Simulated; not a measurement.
# Rh3Ta, RPBE: a self-consistent calculation at fixed positions

Program: an electronic-structure code (development build), plane waves with its own PAW datasets. The cell is disordered. It was generated, and needn't be a real material.

## Input

Lengths are in Å, energies in eV and positions fractional. Keys for the starting density, mixing and convergence are left out.

```yaml
crystal:
  lattice:
    - [4.166033, -0.074883, -0.102994]
    - [0.106826, 3.671171, 0.424548]
    - [0.193574, -0.418232, 3.862346]
  atoms:
    - { symbol: Rh, position: [0.466376, 0.773006, 0.152619] }
    - { symbol: Rh, position: [0.918994, 0.362233, 0.093751] }
    - { symbol: Rh, position: [0.894013, 0.768648, 0.580767] }
    - { symbol: Ta, position: [0.329656, 0.270225, 0.594327] }
kpoints:
  mp_grid: { grid: [4, 5, 5], shift: [0.0, 0.5, 0.0] }
magnetization:
  spin_polarized: false
scf:
  occupations: { method: fermi_dirac, width: 0.0152 }
  lower_state_search: "off"
hamiltonian:
  pseudopotentials: { kind: paw }
  xc: rpbe
basis:
  ecutwfc: 420
```

## Result

- Free energy: -29176.3998 eV per cell, -7294.1000 eV per atom (its zero depends on the PAW datasets)
- Energy extrapolated to zero smearing: -29176.3979 eV per cell
- Valence electrons: 64
- k-points at the start of the run: 51
- Spin: not polarised

Electrons near each atom are the smooth valence density's integral over a sphere (radii in Å: Rh 1.40, Ta 1.40). The spheres may overlap, only waves up to 11 Å⁻¹ are summed, and the values aren't ionic charges.

| Atom | Electrons |
|---|---|
| Rh 1 | 16.62 |
| Rh 2 | 16.65 |
| Rh 3 | 16.66 |
| Ta 4 | 11.34 |

Long-wave Fourier components of the smooth valence density, as its integral over the cell times exp(-iG·r), in electrons:

| h k l | d, Å | Re | Im |
|---|---|---|---|
| 1 0 0 | 4.166 | 4.82 | 4.02 |
| 0 0 1 | 3.888 | -0.18 | -6.68 |
| 0 1 0 | 3.697 | -5.82 | 7.18 |
| 1 0 1 | 2.882 | -1.99 | 7.52 |
| 1 0 -1 | 2.805 | -3.78 | -3.68 |
| 1 1 0 | 2.776 | -11.3 | -7.78 |
| 1 -1 0 | 2.754 | -0.30 | 3.66 |
| 0 1 1 | 2.691 | -2.62 | -1.91 |
| 0 1 -1 | 2.668 | -6.93 | -6.86 |
| 1 1 1 | 2.286 | -10.1 | -22.8 |
| 1 -1 1 | 2.260 | -4.73 | 24.0 |
| 1 -1 -1 | 2.235 | -26.7 | 1.42 |
| 1 1 -1 | 2.234 | 20.6 | -15.2 |
| 2 0 0 | 2.083 | 9.86 | 18.9 |

This state isn't known to be the ground state.
